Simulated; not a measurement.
# TiC, a composed functional: a self-consistent calculation at fixed positions

Program: an electronic-structure code (development build), plane waves with its own PAW datasets. The cell matches entry 1539505 of the Crystallography Open Database, at 1.043 times its volume per atom.

## Input

Lengths are in Å, energies in eV and positions fractional. Keys for the starting density, mixing and convergence are left out.

```yaml
crystal:
  lattice:
    - [0.0, 2.20553733, 2.20553733]
    - [2.20553733, 0.0, 2.20553733]
    - [2.20553733, 2.20553733, 0.0]
  atoms:
    - { symbol: Ti, position: [0.5, 0.5, 0.5], spin: 1.0 }
    - { symbol: C, position: [0.0, 0.0, 0.0] }
kpoints:
  mp_grid: { grid: [4, 4, 4], shift: [0, 0, 0] }
magnetization:
  spin_polarized: true
scf:
  occupations: { method: fermi_dirac, width: 0.0168 }
hamiltonian:
  pseudopotentials: { kind: paw }
  xc: { exchange: pbe, correlation: pbe, exx: { coeff: 0.174 } }
basis:
  ecutwfc: 420
```

## Result

The hybrid ran on the mesh above. Its free energy and density were then corrected to a 7×7×7 mesh, by adding the change that a PBE run showed between the two meshes.

- Free energy: -2752.0663 eV per cell, -1376.0331 eV per atom (its zero depends on the PAW datasets)
- Valence electrons: 16
- k-points at the start of the run: 8
- Spin: collinear
- Total spin moment of the cell: about 0.0 μB

Electrons near each atom are the smooth valence density's integral over a sphere (radii in Å: Ti 1.40, C 1.06). The spheres may overlap, only waves up to 11 Å⁻¹ are summed, and the values aren't ionic charges. The spin moments are the program's own, from other spheres that don't overlap.

| Atom | Electrons | Spin moment, μB |
|---|---|---|
| Ti 1 | 11.26 | 0.09 |
| C 2 | 3.87 | -0.12 |

Long-wave Fourier components of the smooth valence density, as its integral over the cell times exp(-iG·r), in electrons:

| h k l | d, Å | Re | Im |
|---|---|---|---|
| 0 0 1 | 2.547 | -4.27 | 0.00 |
| 0 1 0 | 2.547 | -4.27 | 0.00 |
| 1 0 0 | 2.547 | -4.27 | 0.00 |
| 1 1 1 | 2.547 | -4.27 | 0.00 |
| 0 1 1 | 2.205 | 6.86 | 0.00 |
| 1 0 1 | 2.205 | 6.86 | 0.00 |
| 1 1 0 | 2.205 | 6.86 | 0.00 |
| 0 1 -1 | 1.560 | 3.70 | 0.00 |
| 1 0 -1 | 1.560 | 3.70 | 0.00 |
| 1 1 2 | 1.560 | 3.70 | 0.00 |
| 1 -1 0 | 1.560 | 3.70 | 0.00 |
| 1 2 1 | 1.560 | 3.70 | 0.00 |
| 2 1 1 | 1.560 | 3.70 | 0.00 |
| 0 1 2 | 1.330 | -2.05 | 0.00 |

This state isn't known to be the ground state.
